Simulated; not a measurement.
# CFH3, r2SCAN: a self-consistent calculation at fixed positions

Program: an electronic-structure code (development build), plane waves with its own PAW datasets. The system is an isolated atom, molecule or cluster in a periodic box.

## Input

Lengths are in Å, energies in eV and positions fractional. Keys for the starting density, mixing and convergence are left out.

```yaml
crystal:
  lattice:
    - [12.24584, 0.0, 0.0]
    - [0.0, 12.178601, 0.0]
    - [0.0, 0.0, 12.448255]
  atoms:
    - { symbol: C, position: [0.524738271, 0.507455385, 0.521287506] }
    - { symbol: F, position: [0.566713386, 0.53807542, 0.426241158] }
    - { symbol: H, position: [0.518471612, 0.564321187, 0.573758842] }
    - { symbol: H, position: [0.56364489, 0.435678813, 0.550093431] }
    - { symbol: H, position: [0.433286614, 0.480605071, 0.496552963] }
kpoints:
  mp_grid: { grid: [1, 1, 1], shift: [0.0, 0.0, 0.0] }
magnetization:
  spin_polarized: false
scf:
  occupations: { method: fixed }
  lower_state_search: "off"
hamiltonian:
  pseudopotentials: { kind: paw }
  xc: r2scan
basis:
  ecutwfc: 500
```

## Result

- Free energy: -1108.5091 eV per cell, -221.7018 eV per atom (its zero depends on the PAW datasets)
- Valence electrons: 14
- k-points at the start of the run: 1
- Spin: not polarised

Electrons near each atom are the smooth valence density's integral over a sphere (radii in Å: C 1.06, F 0.96, H 0.66). The spheres may overlap, only waves up to 11 Å⁻¹ are summed, and the values aren't ionic charges.

| Atom | Electrons |
|---|---|
| C 1 | 5.04 |
| F 2 | 6.89 |
| H 3 | 1.08 |
| H 4 | 0.93 |
| H 5 | 0.77 |

Long-wave Fourier components of the smooth valence density, as its integral over the cell times exp(-iG·r), in electrons:

| h k l | d, Å | Re | Im |
|---|---|---|---|
| 0 0 1 | 12.448 | -12.8 | -1.98 |
| 1 0 0 | 12.246 | -12.8 | 3.54 |
| 0 1 0 | 12.179 | -13.3 | 1.73 |
| 1 0 1 | 8.730 | 12.8 | -1.42 |
| 1 0 -1 | 8.730 | 10.7 | -4.85 |
| 0 1 1 | 8.705 | 12.8 | 0.41 |
| 0 1 -1 | 8.705 | 11.5 | -3.42 |
| 1 1 0 | 8.635 | 11.6 | -4.94 |
| 1 -1 0 | 8.635 | 12.9 | -1.77 |
| 1 1 1 | 7.095 | -12.2 | 3.01 |
| 1 1 -1 | 7.095 | -8.98 | 5.69 |
| 1 -1 1 | 7.095 | -12.1 | -0.38 |
| 1 -1 -1 | 7.095 | -11.3 | 3.57 |
| 0 0 2 | 6.224 | 9.45 | 3.28 |

This state isn't known to be the ground state.
